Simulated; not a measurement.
# Zr2Cr4O8, a composed functional: a self-consistent calculation at fixed positions

Program: an electronic-structure code (development build), plane waves with its own PAW datasets. The cell is a known structure type with other elements put in, at an estimated volume. It was generated, and needn't be a real material.

## Input

Lengths are in Å, energies in eV and positions fractional. Keys for the starting density, mixing and convergence are left out.

```yaml
crystal:
  lattice:
    - [0.0, 4.18788295, 4.18788295]
    - [4.18788295, 0.0, 4.18788295]
    - [4.18788295, 4.18788295, 0.0]
  atoms:
    - { symbol: Zr, position: [0.125, 0.125, 0.125] }
    - { symbol: Zr, position: [0.875, 0.875, 0.875] }
    - { symbol: Cr, position: [0.5, 0.5, 0.5] }
    - { symbol: Cr, position: [0.0, 0.5, 0.5] }
    - { symbol: Cr, position: [0.5, 0.5, 0.0] }
    - { symbol: Cr, position: [0.5, 0.0, 0.5] }
    - { symbol: O, position: [0.2616, 0.2616, 0.2616] }
    - { symbol: O, position: [0.2848, 0.7384, 0.7384] }
    - { symbol: O, position: [0.2616, 0.2616, 0.7152] }
    - { symbol: O, position: [0.7384, 0.2848, 0.7384] }
    - { symbol: O, position: [0.7152, 0.2616, 0.2616] }
    - { symbol: O, position: [0.7384, 0.7384, 0.7384] }
    - { symbol: O, position: [0.2616, 0.7152, 0.2616] }
    - { symbol: O, position: [0.7384, 0.7384, 0.2848] }
kpoints:
  mp_grid: { grid: [4, 4, 4], shift: [0.0, 0.0, 0.0] }
magnetization:
  spin_polarized: false
scf:
  occupations: { method: gaussian, width: 0.1124 }
  lower_state_search: "off"
hamiltonian:
  pseudopotentials: { kind: paw }
  xc: { exchange: { pbe: 0.48, slater: 0.52 }, correlation: pbe }
basis:
  ecutwfc: 420
```

## Result

- Free energy: -26016.5341 eV per cell, -1858.3239 eV per atom (its zero depends on the PAW datasets)
- Energy extrapolated to zero smearing: -26016.4762 eV per cell
- Valence electrons: 128
- k-points at the start of the run: 8
- Spin: not polarised

Electrons near each atom are the smooth valence density's integral over a sphere (radii in Å: Zr 1.40, Cr 1.40, O 0.95). The spheres may overlap, only waves up to 11 Å⁻¹ are summed, and the values aren't ionic charges.

| Atom | Electrons |
|---|---|
| Zr 1 | 10.79 |
| Zr 2 | 10.79 |
| Cr 3 | 14.23 |
| Cr 4 | 14.23 |
| Cr 5 | 14.23 |
| Cr 6 | 14.23 |
| O 7 | 5.78 |
| O 8 | 5.78 |
| O 9 | 5.78 |
| O 10 | 5.78 |
| O 11 | 5.78 |
| O 12 | 5.78 |
| O 13 | 5.78 |
| O 14 | 5.78 |

Long-wave Fourier components of the smooth valence density, as its integral over the cell times exp(-iG·r), in electrons:

| h k l | d, Å | Re | Im |
|---|---|---|---|
| 0 0 1 | 4.836 | -15.8 | 0.00 |
| 0 1 0 | 4.836 | -15.8 | 0.00 |
| 1 0 0 | 4.836 | -15.8 | 0.00 |
| 1 1 1 | 4.836 | 15.8 | 0.00 |
| 0 1 -1 | 2.961 | 12.4 | 0.00 |
| 1 0 -1 | 2.961 | 12.4 | 0.00 |
| 1 1 2 | 2.961 | -12.4 | 0.00 |
| 1 2 1 | 2.961 | -12.4 | 0.00 |
| 1 -1 0 | 2.961 | 12.4 | 0.00 |
| 2 1 1 | 2.961 | -12.4 | 0.00 |
| 1 1 -1 | 2.525 | 22.3 | 0.00 |
| 1 2 0 | 2.525 | -22.3 | 0.00 |
| 2 1 0 | 2.525 | -22.3 | 0.00 |
| 2 2 1 | 2.525 | -22.3 | 0.00 |

This state isn't known to be the ground state.
